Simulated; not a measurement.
# O3TbV, PBE +U with spin-orbit coupling: a self-consistent calculation at fixed positions

Program: an electronic-structure code (development build), plane waves with its own PAW datasets. The cell is a known structure type with other elements put in, then strained and with its atoms displaced. It was generated, and needn't be a real material.

## Input

Lengths are in Å, energies in eV and positions fractional. Keys for the starting density, mixing and convergence are left out.

```yaml
crystal:
  lattice:
    - [3.88756, -0.004622, -0.006739]
    - [-0.004622, 3.888998, -0.00041]
    - [-0.006739, -0.00041, 3.943493]
  atoms:
    - { symbol: O, position: [0.518327, 0.492329, 0.013154] }
    - { symbol: O, position: [0.996112, 0.505932, 0.503954] }
    - { symbol: O, position: [0.515166, 0.979984, 0.487982] }
    - { symbol: Tb, position: [0.01445, 0.010727, 0.017209], spin: 6, spin_axis: [-0.00171, -0.0001, 1.0] }
    - { symbol: V, position: [0.539174, 0.482319, 0.483274], spin: -2, spin_axis: [-0.00171, -0.0001, 1.0] }
kpoints:
  mp_grid: { grid: [5, 5, 5], shift: [0.0, 0.0, 0.5] }
magnetization:
  noncollinear: true
  spin_orbit: true
scf:
  occupations: { method: methfessel_paxton, width: 0.0248 }
hamiltonian:
  pseudopotentials: { kind: paw_fr }
  xc: pbe
  hubbard:
    projectors: all-electron-ortho-atomic
    sites:
      - { species: Tb, l: f, u_eff: 4.64 }
      - { species: V, l: d, u_eff: 3.95 }
basis:
  ecutwfc: 420
```

## Result

- Free energy: -14571.7559 eV per cell, -2914.3512 eV per atom (its zero depends on the PAW datasets)
- Energy extrapolated to zero smearing: -14571.7561 eV per cell
- Valence electrons: 50
- k-points at the start of the run: 125
- Spin: spinor wavefunctions
- Total spin moment of the cell: about (2.3, -2.3, 2.2) μB

Electrons near each atom are the smooth valence density's integral over a sphere (radii in Å: O 0.95, Tb 1.40, V 1.40). The spheres may overlap, only waves up to 11 Å⁻¹ are summed, and the values aren't ionic charges. The spin moments are the program's own, under a smooth weight round each atom that overlaps its neighbours', so an atom can show some of a neighbour's spin and they needn't add up to the total.

| Atom | Electrons | Spin moment (x, y, z), μB |
|---|---|---|
| O 1 | 5.74 | -0.13, 0.11, -0.11 |
| O 2 | 5.77 | -0.13, 0.11, -0.10 |
| O 3 | 5.74 | -0.13, 0.11, -0.11 |
| Tb 4 | 16.44 | 3.41, -3.23, 3.12 |
| V 5 | 13.54 | -1.03, 0.88, -0.86 |

Eigenvalues of the Hubbard occupation matrices (spin and orbital together):

- Tb 4 4f: 0.01 0.01 0.01 0.02 0.02 0.04 0.99 0.99 0.99 0.99 0.99 1.00 1.00 1.00
- V 5 3d: 0.08 0.09 0.11 0.14 0.22 0.23 0.25 0.27 0.95 0.97

Long-wave Fourier components of the smooth valence density, as the integral over the cell of the density times exp(-iG·r), in electrons:

| h k l | d, Å | Re | Im |
|---|---|---|---|
| 0 0 1 | 3.943 | -1.29 | -3.20 |
| 0 1 0 | 3.889 | -1.26 | -1.40 |
| 1 0 0 | 3.888 | -1.03 | 2.35 |
| 1 0 -1 | 2.773 | 13.7 | -3.33 |
| 0 1 -1 | 2.769 | 14.3 | -0.34 |
| 0 1 1 | 2.769 | 13.9 | -1.20 |
| 1 0 1 | 2.764 | 14.0 | -2.46 |
| 1 -1 0 | 2.753 | 13.7 | -3.00 |
| 1 1 0 | 2.746 | 14.0 | -3.10 |
| 1 -1 -1 | 2.260 | 13.5 | 2.68 |
| 1 1 -1 | 2.256 | 13.0 | 1.08 |
| 1 -1 1 | 2.255 | 12.9 | -0.77 |
| 1 1 1 | 2.251 | 12.5 | -2.39 |
| 0 0 2 | 1.972 | 21.6 | -0.62 |

This state isn't known to be the ground state. An open f shell has many self-consistent states, and a run often ends in a higher one.
